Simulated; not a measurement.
# Ge2Bi2Sr, PBEsol with spin-orbit coupling: a self-consistent calculation at fixed positions

Program: an electronic-structure code (development build), plane waves with its own PAW datasets. The cell is a known structure type with other elements put in, then strained and with its atoms displaced. It was generated, and needn't be a real material.

## Input

Lengths are in Å, energies in eV and positions fractional. Keys for the starting density, mixing and convergence are left out.

```yaml
crystal:
  lattice:
    - [-0.070182, 4.592338, 0.105224]
    - [4.902537, -0.070182, 0.012672]
    - [2.400729, 2.132799, -5.65907]
  atoms:
    - { symbol: Ge, position: [0.348719, 0.444057, 0.174976] }
    - { symbol: Ge, position: [0.719501, 0.647206, 0.747969] }
    - { symbol: Bi, position: [0.722889, 0.21493, 0.479618] }
    - { symbol: Bi, position: [0.208036, 0.744318, 0.484982] }
    - { symbol: Sr, position: [0.964887, 0.968315, 0.045561] }
kpoints:
  mp_grid: { grid: [4, 4, 3], shift: [0.0, 0.5, 0.0] }
magnetization:
  noncollinear: true
  spin_orbit: true
scf:
  occupations: { method: fermi_dirac }
hamiltonian:
  pseudopotentials: { kind: paw_fr }
  xc: pbesol
basis:
  ecutwfc: 420
```

## Result

- Free energy: -36564.3132 eV per cell, -7312.8626 eV per atom (its zero depends on the PAW datasets)
- Energy extrapolated to zero smearing: -36564.2607 eV per cell
- Valence electrons: 68
- k-points at the start of the run: 24
- Spin: spinor wavefunctions, with every site's spin moment under 0.01 μB

Electrons near each atom are the smooth valence density's integral over a sphere (radii in Å: Ge 1.40, Bi 1.40, Sr 1.40). The spheres may overlap, only waves up to 11 Å⁻¹ are summed, and the values aren't ionic charges.

| Atom | Electrons |
|---|---|
| Ge 1 | 12.92 |
| Ge 2 | 13.23 |
| Bi 3 | 13.01 |
| Bi 4 | 13.17 |
| Sr 5 | 8.05 |

Long-wave Fourier components of the smooth valence density, as its integral over the cell times exp(-iG·r), in electrons:

| h k l | d, Å | Re | Im |
|---|---|---|---|
| 0 0 1 | 5.713 | -11.6 | -3.57 |
| 0 1 0 | 4.514 | -9.41 | 6.88 |
| 0 1 1 | 4.494 | -13.4 | -0.37 |
| 1 0 0 | 4.326 | -1.58 | 3.55 |
| 1 0 1 | 4.192 | -16.6 | -1.28 |
| 1 -1 0 | 3.400 | 5.39 | -0.18 |
| 1 1 1 | 3.300 | 6.98 | -11.7 |
| 0 1 -1 | 3.017 | 9.53 | -1.70 |
| 0 1 2 | 2.998 | 14.7 | 0.78 |
| 1 0 -1 | 2.998 | 17.1 | -4.71 |
| 1 -1 -1 | 2.960 | 14.2 | 1.96 |
| 1 1 0 | 2.905 | 14.6 | 9.10 |
| 1 -1 1 | 2.885 | 31.3 | 5.88 |
| 1 0 2 | 2.867 | 3.27 | -1.68 |

This state isn't known to be the ground state.
